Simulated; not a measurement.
# Pt2Sn, HSE06 with spin-orbit coupling: a self-consistent calculation at fixed positions

Program: an electronic-structure code (development build), plane waves with its own PAW datasets. The cell is a known structure type with other elements put in, then strained and with its atoms displaced. It was generated, and needn't be a real material.

## Input

Lengths are in Å, energies in eV and positions fractional. Keys for the starting density, mixing and convergence are left out.

```yaml
crystal:
  lattice:
    - [0.021728, 4.051853, -0.014403]
    - [4.114792, 0.021728, 0.044641]
    - [2.034547, 2.047667, -3.143172]
  atoms:
    - { symbol: Pt, position: [0.768387, 0.285908, 0.441234] }
    - { symbol: Pt, position: [0.226401, 0.721775, 0.473568] }
    - { symbol: Sn, position: [0.005047, 0.989043, 0.962721] }
kpoints:
  mp_grid: { grid: [3, 3, 3], shift: [0, 0, 0] }
magnetization:
  noncollinear: true
  spin_orbit: true
scf:
  occupations: { method: gaussian, width: 0.0456 }
hamiltonian:
  pseudopotentials: { kind: paw_fr }
  xc: hse06
basis:
  ecutwfc: 420
```

## Result

The hybrid ran on the mesh above. Its free energy and density were then corrected to a 5×5×6 mesh, by adding the change that a PBE run showed between the two meshes.

- Free energy: -31100.8597 eV per cell, -10366.9532 eV per atom (its zero depends on the PAW datasets)
- Valence electrons: 50
- k-points at the start of the run: 14
- Spin: spinor wavefunctions, with every site's spin moment under 0.01 μB

Electrons near each atom are the smooth valence density's integral over a sphere (radii in Å: Pt 1.40, Sn 1.40). The spheres may overlap, only waves up to 11 Å⁻¹ are summed, and the values aren't ionic charges.

| Atom | Electrons |
|---|---|
| Pt 1 | 17.25 |
| Pt 2 | 17.25 |
| Sn 3 | 12.87 |

Long-wave Fourier components of the smooth valence density, as its integral over the cell times exp(-iG·r), in electrons:

| h k l | d, Å | Re | Im |
|---|---|---|---|
| 0 1 0 | 3.482 | 4.13 | 0.75 |
| 1 0 1 | 3.421 | 8.08 | 1.59 |
| 0 1 1 | 3.413 | 10.9 | 3.26 |
| 1 0 0 | 3.399 | 12.1 | -0.23 |
| 0 0 1 | 3.158 | -13.5 | -4.02 |
| 1 1 1 | 2.902 | -12.2 | -3.13 |
| 1 -1 0 | 2.871 | -12.9 | -1.65 |
| 1 1 0 | 2.148 | 19.3 | 0.10 |
| 1 -1 1 | 2.146 | 19.1 | 5.04 |
| 1 1 2 | 2.126 | 17.0 | 9.80 |
| 1 -1 -1 | 2.103 | 18.8 | -4.96 |
| 0 2 1 | 2.057 | 17.6 | 4.75 |
| 2 0 1 | 2.026 | 17.6 | 4.73 |
| 0 1 -1 | 1.891 | 7.96 | -1.76 |

This state isn't known to be the ground state.
